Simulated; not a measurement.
# Pb2F6Cs2, a composed functional: a self-consistent calculation at fixed positions

Program: an electronic-structure code (development build), plane waves with its own PAW datasets. The cell is a slab in vacuum. It was generated, and needn't be a real material.

## Input

Lengths are in Å, energies in eV and positions fractional. Keys for the starting density, mixing and convergence are left out.

```yaml
crystal:
  lattice:
    - [4.907262, 0.0, 0.0]
    - [-0.044609, 4.911389, 0.0]
    - [0.0, 0.0, 17.409616]
  atoms:
    - { symbol: Pb, position: [0.003758, 0.003632, 0.06906] }
    - { symbol: Pb, position: [0.994275, 0.01441, 0.34756] }
    - { symbol: F, position: [0.507844, 0.007501, 0.068714] }
    - { symbol: F, position: [0.494758, 0.020951, 0.351232] }
    - { symbol: F, position: [0.99985, 0.499859, 0.069956] }
    - { symbol: F, position: [0.986069, 0.517223, 0.347754] }
    - { symbol: F, position: [0.001765, 0.009678, 0.210274] }
    - { symbol: F, position: [0.98251, 0.031757, 0.488114] }
    - { symbol: Cs, position: [0.499269, 0.503332, 0.207071] }
    - { symbol: Cs, position: [0.488635, 0.518483, 0.485577] }
kpoints:
  mp_grid: { grid: [4, 4, 1], shift: [0.5, 0.0, 0.0] }
magnetization:
  spin_polarized: false
scf:
  occupations: { method: fermi_dirac }
  lower_state_search: "off"
hamiltonian:
  pseudopotentials: { kind: paw }
  xc: { exchange: r2scan, correlation: pbesol }
basis:
  ecutwfc: 500
```

## Result

- Free energy: -40139.1191 eV per cell, -4013.9119 eV per atom (its zero depends on the PAW datasets)
- Energy extrapolated to zero smearing: -40139.1191 eV per cell
- Valence electrons: 88
- k-points at the start of the run: 8
- Spin: not polarised

Electrons near each atom are the smooth valence density's integral over a sphere (radii in Å: Pb 1.40, F 0.96, Cs 1.40). The spheres may overlap, only waves up to 11 Å⁻¹ are summed, and the values aren't ionic charges.

| Atom | Electrons |
|---|---|
| Pb 1 | 11.71 |
| Pb 2 | 11.77 |
| F 3 | 6.70 |
| F 4 | 6.71 |
| F 5 | 6.71 |
| F 6 | 6.71 |
| F 7 | 6.71 |
| F 8 | 6.69 |
| Cs 9 | 6.67 |
| Cs 10 | 6.67 |

Long-wave Fourier components of the smooth valence density, as its integral over the cell times exp(-iG·r), in electrons:

| h k l | d, Å | Re | Im |
|---|---|---|---|
| 0 0 1 | 17.410 | -2.51 | -50.5 |
| 0 0 2 | 8.705 | 10.3 | 0.05 |
| 0 0 3 | 5.803 | 8.30 | -24.9 |
| 0 1 0 | 4.911 | 22.7 | -2.61 |
| 1 0 0 | 4.907 | 22.8 | 1.05 |
| 0 1 1 | 4.727 | 0.93 | -12.8 |
| 0 1 -1 | 4.727 | 3.76 | 14.3 |
| 1 0 1 | 4.723 | 3.01 | -14.6 |
| 1 0 -1 | 4.723 | 1.91 | 13.2 |
| 0 0 4 | 4.352 | -4.70 | -22.8 |
| 0 1 2 | 4.277 | 3.95 | 0.95 |
| 0 1 -2 | 4.277 | 2.88 | -1.90 |
| 1 0 2 | 4.275 | 2.11 | 1.38 |
| 1 0 -2 | 4.275 | 3.46 | -0.89 |

This state isn't known to be the ground state.
